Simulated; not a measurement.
# CuZr2As3, LDA with spin-orbit coupling: a self-consistent calculation at fixed positions

Program: an electronic-structure code (development build), plane waves with its own PAW datasets. The cell is a known structure type with other elements put in, then strained and with its atoms displaced. It was generated, and needn't be a real material.

## Input

Lengths are in Å, energies in eV and positions fractional. Keys for the starting density, mixing and convergence are left out.

```yaml
crystal:
  lattice:
    - [3.6258, -0.027185, -0.035047]
    - [-0.027185, 3.652866, 0.128695]
    - [-0.077355, 0.284051, 8.166328]
  atoms:
    - { symbol: Cu, position: [0.966328, 0.008646, 0.997822], spin: 1, spin_axis: [-0.00947, 0.03476, 0.99935] }
    - { symbol: Zr, position: [0.988895, 0.517565, 0.719694] }
    - { symbol: Zr, position: [0.511804, 0.99509, 0.24552] }
    - { symbol: As, position: [0.469237, 0.565038, 0.001579] }
    - { symbol: As, position: [0.082533, 0.499323, 0.415131] }
    - { symbol: As, position: [0.530431, 0.026249, 0.601396] }
kpoints:
  mp_grid: { grid: [5, 5, 3], shift: [0.5, 0.0, 0.5] }
magnetization:
  noncollinear: true
  spin_orbit: true
scf:
  occupations: { method: fermi_dirac }
hamiltonian:
  pseudopotentials: { kind: paw_fr }
  xc: lda
basis:
  ecutwfc: 420
```

## Result

- Free energy: -29037.4816 eV per cell, -4839.5803 eV per atom (its zero depends on the PAW datasets)
- Energy extrapolated to zero smearing: -29037.4331 eV per cell
- Valence electrons: 88
- k-points at the start of the run: 75
- Spin: spinor wavefunctions, with every site's spin moment under 0.01 μB

Electrons near each atom are the smooth valence density's integral over a sphere (radii in Å: Cu 1.40, Zr 1.40, As 1.40). The spheres may overlap, only waves up to 11 Å⁻¹ are summed, and the values aren't ionic charges.

| Atom | Electrons |
|---|---|
| Cu 1 | 18.77 |
| Zr 2 | 10.21 |
| Zr 3 | 10.12 |
| As 4 | 14.32 |
| As 5 | 14.26 |
| As 6 | 14.30 |

Long-wave Fourier components of the smooth valence density, as its integral over the cell times exp(-iG·r), in electrons:

| h k l | d, Å | Re | Im |
|---|---|---|---|
| 0 0 1 | 8.150 | 7.11 | 1.13 |
| 0 0 2 | 4.075 | 22.1 | -4.20 |
| 0 1 0 | 3.646 | 5.19 | 2.78 |
| 1 0 0 | 3.625 | 2.99 | -1.29 |
| 0 1 1 | 3.418 | 8.15 | 3.70 |
| 1 0 -1 | 3.335 | 7.25 | 1.66 |
| 1 0 1 | 3.290 | -0.66 | 6.21 |
| 0 1 -1 | 3.245 | 6.89 | 5.49 |
| 0 1 2 | 2.817 | 1.81 | -13.4 |
| 1 0 -2 | 2.733 | 0.05 | -16.2 |
| 0 0 3 | 2.717 | 29.1 | 0.54 |
| 1 0 2 | 2.684 | 11.8 | 13.4 |
| 0 1 -2 | 2.628 | 4.14 | 16.3 |
| 1 -1 0 | 2.589 | -6.10 | 13.1 |

This state isn't known to be the ground state.
